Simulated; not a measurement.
# Pd2Eu2Tl4, PBE: a self-consistent calculation at fixed positions

Program: an electronic-structure code (development build), plane waves with its own PAW datasets. The cell matches entry 7221480 of the Crystallography Open Database, at 1.036 times its volume per atom.

## Input

Lengths are in Å, energies in eV and positions fractional. Keys for the starting density, mixing and convergence are left out.

```yaml
crystal:
  lattice:
    - [4.527142, 0.0, 0.0]
    - [2.263571, -5.461022, 0.0]
    - [0.0, 0.0, -8.228159]
  atoms:
    - { symbol: Pd, position: [0.28306, 0.43388, 0.75] }
    - { symbol: Pd, position: [0.71694, 0.56612, 0.25] }
    - { symbol: Eu, position: [0.56698, 0.86604, 0.75] }
    - { symbol: Eu, position: [0.43302, 0.13396, 0.25] }
    - { symbol: Tl, position: [0.14403, 0.71194, 0.44878] }
    - { symbol: Tl, position: [0.85597, 0.28806, 0.94878] }
    - { symbol: Tl, position: [0.85597, 0.28806, 0.55122] }
    - { symbol: Tl, position: [0.14403, 0.71194, 0.05122] }
kpoints:
  mp_grid: { grid: [4, 4, 3], shift: [0.0, 0.5, 0.0] }
magnetization:
  spin_polarized: false
scf:
  occupations: { method: fermi_dirac }
  lower_state_search: "off"
hamiltonian:
  pseudopotentials: { kind: paw }
  xc: pbe
basis:
  ecutwfc: 420
```

## Result

- Free energy: -77245.2597 eV per cell, -9655.6575 eV per atom (its zero depends on the PAW datasets)
- Energy extrapolated to zero smearing: -77244.3254 eV per cell
- Valence electrons: 122
- k-points at the start of the run: 12
- Spin: not polarised

Electrons near each atom are the smooth valence density's integral over a sphere (radii in Å: Pd 1.40, Eu 1.40, Tl 1.40). The spheres may overlap, only waves up to 11 Å⁻¹ are summed, and the values aren't ionic charges.

| Atom | Electrons |
|---|---|
| Pd 1 | 17.26 |
| Pd 2 | 17.26 |
| Eu 3 | 14.68 |
| Eu 4 | 14.68 |
| Tl 5 | 11.35 |
| Tl 6 | 11.35 |
| Tl 7 | 11.35 |
| Tl 8 | 11.35 |

Long-wave Fourier components of the smooth valence density, as its integral over the cell times exp(-iG·r), in electrons:

| h k l | d, Å | Re | Im |
|---|---|---|---|
| 0 1 0 | 5.461 | -20.3 | 0.00 |
| 0 1 1 | 4.550 | 4.80 | 0.00 |
| 0 1 -1 | 4.550 | -4.80 | 0.00 |
| 1 0 0 | 4.182 | -5.42 | 0.00 |
| 1 1 0 | 4.182 | -5.42 | 0.00 |
| 0 0 2 | 4.114 | -23.5 | 0.00 |
| 1 0 1 | 3.728 | 8.78 | 0.00 |
| 1 0 -1 | 3.728 | -8.78 | 0.00 |
| 1 1 1 | 3.728 | -8.78 | 0.00 |
| 1 1 -1 | 3.728 | 8.78 | 0.00 |
| 0 1 2 | 3.286 | 3.34 | 0.00 |
| 0 1 -2 | 3.286 | 3.34 | 0.00 |
| 1 0 2 | 2.933 | 35.3 | 0.00 |
| 1 0 -2 | 2.933 | 35.3 | 0.00 |

This state isn't known to be the ground state.
